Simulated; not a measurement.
# Ta2O5, r2SCAN: a self-consistent calculation at fixed positions

Program: an electronic-structure code (development build), plane waves with its own PAW datasets. The cell matches entry 2102124 of the Crystallography Open Database, at 1.000 times its volume per atom.

## Input

Lengths are in Å, energies in eV and positions fractional. Keys for the starting density, mixing and convergence are left out.

```yaml
crystal:
  lattice:
    - [2.6126, 2.34955, 0.0]
    - [2.6126, -2.34955, 0.0]
    - [1.82822, 0.0, -5.56057]
  atoms:
    - { symbol: Ta, position: [0.2172, 0.2172, 0.7304] }
    - { symbol: Ta, position: [0.7828, 0.7828, 0.2696] }
    - { symbol: O, position: [0.353, 0.025, 0.066] }
    - { symbol: O, position: [0.975, 0.647, 0.934] }
    - { symbol: O, position: [0.771, 0.409, 0.677] }
    - { symbol: O, position: [0.591, 0.229, 0.323] }
    - { symbol: O, position: [0.201, 0.799, 0.5] }
kpoints:
  mp_grid: { grid: [5, 5, 3], shift: [0.5, 0.5, 0.0] }
magnetization:
  spin_polarized: false
scf:
  occupations: { method: fermi_dirac }
  lower_state_search: "off"
hamiltonian:
  pseudopotentials: { kind: paw }
  xc: r2scan
basis:
  ecutwfc: 500
```

## Result

- Free energy: -22733.5904 eV per cell, -3247.6558 eV per atom (its zero depends on the PAW datasets)
- Energy extrapolated to zero smearing: -22733.5897 eV per cell
- Valence electrons: 56
- k-points at the start of the run: 24
- Spin: not polarised

Electrons near each atom are the smooth valence density's integral over a sphere (radii in Å: Ta 1.40, O 0.95). The spheres may overlap, only waves up to 11 Å⁻¹ are summed, and the values aren't ionic charges.

| Atom | Electrons |
|---|---|
| Ta 1 | 11.97 |
| Ta 2 | 11.97 |
| O 3 | 5.79 |
| O 4 | 5.79 |
| O 5 | 6.04 |
| O 6 | 6.04 |
| O 7 | 5.85 |

Long-wave Fourier components of the smooth valence density, as its integral over the cell times exp(-iG·r), in electrons:

| h k l | d, Å | Re | Im |
|---|---|---|---|
| 0 0 1 | 5.561 | -2.66 | 0.00 |
| 0 1 0 | 3.413 | 2.87 | 0.33 |
| 1 0 0 | 3.413 | 2.87 | -0.33 |
| 0 1 1 | 3.235 | 11.0 | -5.66 |
| 1 0 1 | 3.235 | 11.0 | 5.66 |
| 0 0 2 | 2.780 | -6.44 | 0.00 |
| 0 1 -1 | 2.665 | -6.37 | 7.72 |
| 1 0 -1 | 2.665 | -6.37 | -7.72 |
| 1 1 1 | 2.587 | -1.29 | 0.00 |
| 1 1 0 | 2.482 | -7.53 | 0.00 |
| 0 1 2 | 2.425 | -1.93 | 7.61 |
| 1 0 2 | 2.425 | -1.93 | -7.61 |
| 1 -1 0 | 2.350 | -2.07 | -14.4 |
| 1 1 2 | 2.229 | -3.65 | 0.00 |

This state isn't known to be the ground state.
